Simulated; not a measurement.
# O2AuCr, PBE with spin-orbit coupling: a self-consistent calculation at fixed positions

Program: an electronic-structure code (development build), plane waves with its own PAW datasets. The cell is a known structure type with other elements put in, then strained and with its atoms displaced. It was generated, and needn't be a real material.

## Input

Lengths are in Å, energies in eV and positions fractional. Keys for the starting density, mixing and convergence are left out.

```yaml
crystal:
  lattice:
    - [1.479144, 2.522328, 0.006799]
    - [-1.443622, 2.50182, -0.012441]
    - [0.027889, -1.68144, 6.053955]
  atoms:
    - { symbol: O, position: [0.170442, 0.155129, 0.360055] }
    - { symbol: O, position: [0.923437, 0.871263, 0.635168] }
    - { symbol: Au, position: [0.965796, 0.99984, 0.978367] }
    - { symbol: Cr, position: [0.508731, 0.466922, 0.486158], spin: 3, spin_axis: [0.50586, 0.86262, 0.00233] }
kpoints:
  mp_grid: { grid: [7, 7, 3], shift: [0.0, 0.5, 0.0] }
magnetization:
  noncollinear: true
  spin_orbit: true
scf:
  occupations: { method: fermi_dirac }
hamiltonian:
  pseudopotentials: { kind: paw_fr }
  xc: pbe
basis:
  ecutwfc: 420
```

## Result

- Free energy: -17697.8140 eV per cell, -4424.4535 eV per atom (its zero depends on the PAW datasets)
- Energy extrapolated to zero smearing: -17697.7794 eV per cell
- Valence electrons: 45
- k-points at the start of the run: 147
- Spin: spinor wavefunctions
- Total spin moment of the cell: about (-0.1, 0.4, -2.5) μB

Electrons near each atom are the smooth valence density's integral over a sphere (radii in Å: O 0.95, Au 1.40, Cr 1.40). The spheres may overlap, only waves up to 11 Å⁻¹ are summed, and the values aren't ionic charges. The spin moments are the program's own, under a smooth weight round each atom that overlaps its neighbours', so an atom can show some of a neighbour's spin and they needn't add up to the total.

| Atom | Electrons | Spin moment (x, y, z), μB |
|---|---|---|
| O 1 | 5.93 | -0.03, 0.09, -0.56 |
| O 2 | 5.85 | -0.02, 0.06, -0.42 |
| Au 3 | 17.84 | 0.00, 0.00, -0.02 |
| Cr 4 | 15.59 | -0.10, 0.33, -2.17 |

Long-wave Fourier components of the smooth valence density, as its integral over the cell times exp(-iG·r), in electrons:

| h k l | d, Å | Re | Im |
|---|---|---|---|
| 0 0 1 | 6.052 | -3.04 | 1.08 |
| 0 0 2 | 3.026 | 19.3 | 4.73 |
| 1 0 0 | 2.521 | 6.62 | 0.89 |
| 1 1 -1 | 2.489 | 7.29 | -2.22 |
| 0 1 0 | 2.483 | 6.43 | -2.08 |
| 1 0 -1 | 2.441 | 17.8 | -0.55 |
| 0 1 -1 | 2.428 | 18.6 | -0.42 |
| 1 1 0 | 2.419 | 16.2 | 3.46 |
| 1 0 1 | 2.227 | 8.59 | 5.03 |
| 1 1 -2 | 2.200 | 9.43 | 2.06 |
| 0 1 1 | 2.185 | 8.23 | 3.70 |
| 0 1 -2 | 2.077 | -5.19 | -1.62 |
| 1 0 -2 | 2.072 | -4.09 | 2.78 |
| 1 1 1 | 2.063 | -3.76 | 2.52 |

This state isn't known to be the ground state.
